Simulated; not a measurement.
# SiCH4, PBE: a self-consistent calculation at fixed positions

Program: an electronic-structure code (development build), plane waves with its own PAW datasets. The system is an isolated atom, molecule or cluster in a periodic box.

## Input

Lengths are in Å, energies in eV and positions fractional. Keys for the starting density, mixing and convergence are left out.

```yaml
crystal:
  lattice:
    - [9.532183, 0.0, 0.0]
    - [0.0, 12.041895, 0.0]
    - [0.0, 0.0, 12.290562]
  atoms:
    - { symbol: Si, position: [0.51529236, 0.518730524, 0.546782299] }
    - { symbol: C, position: [0.479632911, 0.457684035, 0.436920244] }
    - { symbol: H, position: [0.510270367, 0.453668399, 0.644006387] }
    - { symbol: H, position: [0.540990608, 0.636655073, 0.555362042] }
    - { symbol: H, position: [0.48206776, 0.507999527, 0.355993613] }
    - { symbol: H, position: [0.459009392, 0.363344927, 0.420714392] }
kpoints:
  mp_grid: { grid: [1, 1, 1], shift: [0.0, 0.0, 0.0] }
magnetization:
  spin_polarized: false
scf:
  occupations: { method: fermi_dirac, width: 0.0132 }
  lower_state_search: "off"
hamiltonian:
  pseudopotentials: { kind: paw }
  xc: pbe
basis:
  ecutwfc: 420
```

## Result

- Free energy: -948.0922 eV per cell, -158.0154 eV per atom (its zero depends on the PAW datasets)
- Energy extrapolated to zero smearing: -948.0922 eV per cell
- Valence electrons: 12
- k-points at the start of the run: 1
- Spin: not polarised

Electrons near each atom are the smooth valence density's integral over a sphere (radii in Å: Si 1.40, C 1.06, H 0.66). The spheres may overlap, only waves up to 11 Å⁻¹ are summed, and the values aren't ionic charges.

| Atom | Electrons |
|---|---|
| Si 1 | 4.50 |
| C 2 | 4.26 |
| H 3 | 0.75 |
| H 4 | 0.74 |
| H 5 | 0.77 |
| H 6 | 0.76 |

Long-wave Fourier components of the smooth valence density, as its integral over the cell times exp(-iG·r), in electrons:

| h k l | d, Å | Re | Im |
|---|---|---|---|
| 0 0 1 | 12.291 | -10.1 | -0.61 |
| 0 1 0 | 12.042 | -10.6 | -0.87 |
| 1 0 0 | 9.532 | -11.0 | -0.21 |
| 0 1 1 | 8.601 | 8.09 | 1.24 |
| 0 1 -1 | 8.601 | 9.72 | 0.07 |
| 1 0 1 | 7.532 | 8.67 | 0.76 |
| 1 0 -1 | 7.532 | 9.82 | -0.42 |
| 1 1 0 | 7.474 | 9.24 | 1.04 |
| 1 -1 0 | 7.474 | 10.2 | -0.60 |
| 1 1 1 | 6.386 | -6.48 | -1.32 |
| 1 1 -1 | 6.386 | -8.96 | -0.29 |
| 1 -1 1 | 6.386 | -8.84 | -0.18 |
| 1 -1 -1 | 6.386 | -8.31 | 1.07 |
| 0 0 2 | 6.145 | 5.76 | 1.16 |

This state isn't known to be the ground state.
